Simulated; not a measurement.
# PbB6, PBE: a self-consistent calculation at fixed positions

Program: an electronic-structure code (development build), plane waves with its own PAW datasets. The cell is a known structure type with other elements put in, then strained and with its atoms displaced. It was generated, and needn't be a real material.

## Input

Lengths are in Å, energies in eV and positions fractional. Keys for the starting density, mixing and convergence are left out.

```yaml
crystal:
  lattice:
    - [4.221532, 0.006304, -0.010418]
    - [0.006304, 4.248731, 0.018078]
    - [-0.010418, 0.018078, 4.153414]
  atoms:
    - { symbol: Pb, position: [0.998687, 0.00325, 0.009717] }
    - { symbol: B, position: [0.486899, 0.48537, 0.189732] }
    - { symbol: B, position: [0.50251, 0.503846, 0.804481] }
    - { symbol: B, position: [0.214923, 0.512458, 0.502329] }
    - { symbol: B, position: [0.793938, 0.507223, 0.470543] }
    - { symbol: B, position: [0.492132, 0.222788, 0.503786] }
    - { symbol: B, position: [0.51756, 0.804388, 0.522637] }
kpoints:
  mp_grid: { grid: [4, 4, 4], shift: [0.0, 0.5, 0.5] }
magnetization:
  spin_polarized: false
scf:
  occupations: { method: methfessel_paxton, width: 0.2232 }
  lower_state_search: "off"
hamiltonian:
  pseudopotentials: { kind: paw }
  xc: pbe
basis:
  ecutwfc: 420
```

## Result

- Free energy: -12840.6286 eV per cell, -1834.3755 eV per atom (its zero depends on the PAW datasets)
- Energy extrapolated to zero smearing: -12840.6286 eV per cell
- Valence electrons: 32
- k-points at the start of the run: 32
- Spin: not polarised

Electrons near each atom are the smooth valence density's integral over a sphere (radii in Å: Pb 1.40, B 1.15). The spheres may overlap, only waves up to 11 Å⁻¹ are summed, and the values aren't ionic charges.

| Atom | Electrons |
|---|---|
| Pb 1 | 11.79 |
| B 2 | 3.56 |
| B 3 | 3.60 |
| B 4 | 3.51 |
| B 5 | 3.41 |
| B 6 | 3.55 |
| B 7 | 3.35 |

Long-wave Fourier components of the smooth valence density, as its integral over the cell times exp(-iG·r), in electrons:

| h k l | d, Å | Re | Im |
|---|---|---|---|
| 0 1 0 | 4.249 | 2.53 | -0.18 |
| 1 0 0 | 4.221 | 2.51 | 0.03 |
| 0 0 1 | 4.153 | 2.96 | -0.57 |
| 1 1 0 | 2.999 | 8.68 | 0.31 |
| 1 -1 0 | 2.990 | 9.00 | 0.15 |
| 0 1 1 | 2.983 | 8.15 | -0.42 |
| 1 0 -1 | 2.968 | 8.29 | 0.77 |
| 0 1 -1 | 2.957 | 8.64 | -0.12 |
| 1 0 1 | 2.953 | 8.47 | -0.79 |
| 1 -1 -1 | 2.438 | 7.74 | 0.54 |
| 1 1 1 | 2.434 | 7.76 | -0.53 |
| 1 1 -1 | 2.429 | 7.50 | 0.14 |
| 1 -1 1 | 2.416 | 6.99 | -0.12 |
| 0 2 0 | 2.124 | 6.26 | -0.05 |

This state isn't known to be the ground state.
